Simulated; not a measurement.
# Ge2O2Br2, HSE06: a self-consistent calculation at fixed positions

Program: an electronic-structure code (development build), plane waves with its own PAW datasets. The cell is a known structure type with other elements put in, at an estimated volume. It was generated, and needn't be a real material.

## Input

Lengths are in Å, energies in eV and positions fractional. Keys for the starting density, mixing and convergence are left out.

```yaml
crystal:
  lattice:
    - [3.827223, 0.0, 0.0]
    - [0.0, 3.827223, 0.0]
    - [0.0, 0.0, 7.026504]
  atoms:
    - { symbol: Ge, position: [0.25, 0.25, 0.15763] }
    - { symbol: Ge, position: [0.75, 0.75, 0.84237] }
    - { symbol: O, position: [0.75, 0.25, 0.0] }
    - { symbol: O, position: [0.25, 0.75, 0.0] }
    - { symbol: Br, position: [0.25, 0.25, 0.64087] }
    - { symbol: Br, position: [0.75, 0.75, 0.35913] }
kpoints:
  mp_grid: { grid: [3, 3, 2], shift: [0, 0, 0] }
magnetization:
  spin_polarized: false
scf:
  occupations: { method: fermi_dirac }
hamiltonian:
  pseudopotentials: { kind: paw }
  xc: hse06
basis:
  ecutwfc: 420
```

## Result

The hybrid ran on the mesh above. Its free energy and density were then corrected to a 5×5×3 mesh, by adding the change that a PBE run showed between the two meshes.

- Free energy: -15292.9547 eV per cell, -2548.8258 eV per atom (its zero depends on the PAW datasets)
- Valence electrons: 54
- k-points at the start of the run: 6
- Spin: not polarised

Electrons near each atom are the smooth valence density's integral over a sphere (radii in Å: Ge 1.40, O 0.95, Br 1.40). The spheres may overlap, only waves up to 11 Å⁻¹ are summed, and the values aren't ionic charges.

| Atom | Electrons |
|---|---|
| Ge 1 | 12.47 |
| Ge 2 | 12.47 |
| O 3 | 5.58 |
| O 4 | 5.58 |
| Br 5 | 6.01 |
| Br 6 | 6.01 |

Long-wave Fourier components of the smooth valence density, as its integral over the cell times exp(-iG·r), in electrons:

| h k l | d, Å | Re | Im |
|---|---|---|---|
| 0 0 1 | 7.027 | 17.8 | 0.00 |
| 0 0 2 | 3.513 | -0.05 | 0.00 |
| 0 1 1 | 3.361 | -11.5 | 0.00 |
| 0 1 -1 | 3.361 | 11.5 | 0.00 |
| 1 0 1 | 3.361 | -11.5 | 0.00 |
| 1 0 -1 | 3.361 | 11.5 | 0.00 |
| 1 1 0 | 2.706 | -14.2 | 0.00 |
| 1 -1 0 | 2.706 | 14.2 | 0.00 |
| 0 1 2 | 2.588 | -19.9 | 0.00 |
| 0 1 -2 | 2.588 | 19.9 | 0.00 |
| 1 0 2 | 2.588 | -19.9 | 0.00 |
| 1 0 -2 | 2.588 | 19.9 | 0.00 |
| 1 1 1 | 2.525 | 0.90 | 0.00 |
| 1 1 -1 | 2.525 | 0.90 | 0.00 |

This state isn't known to be the ground state.
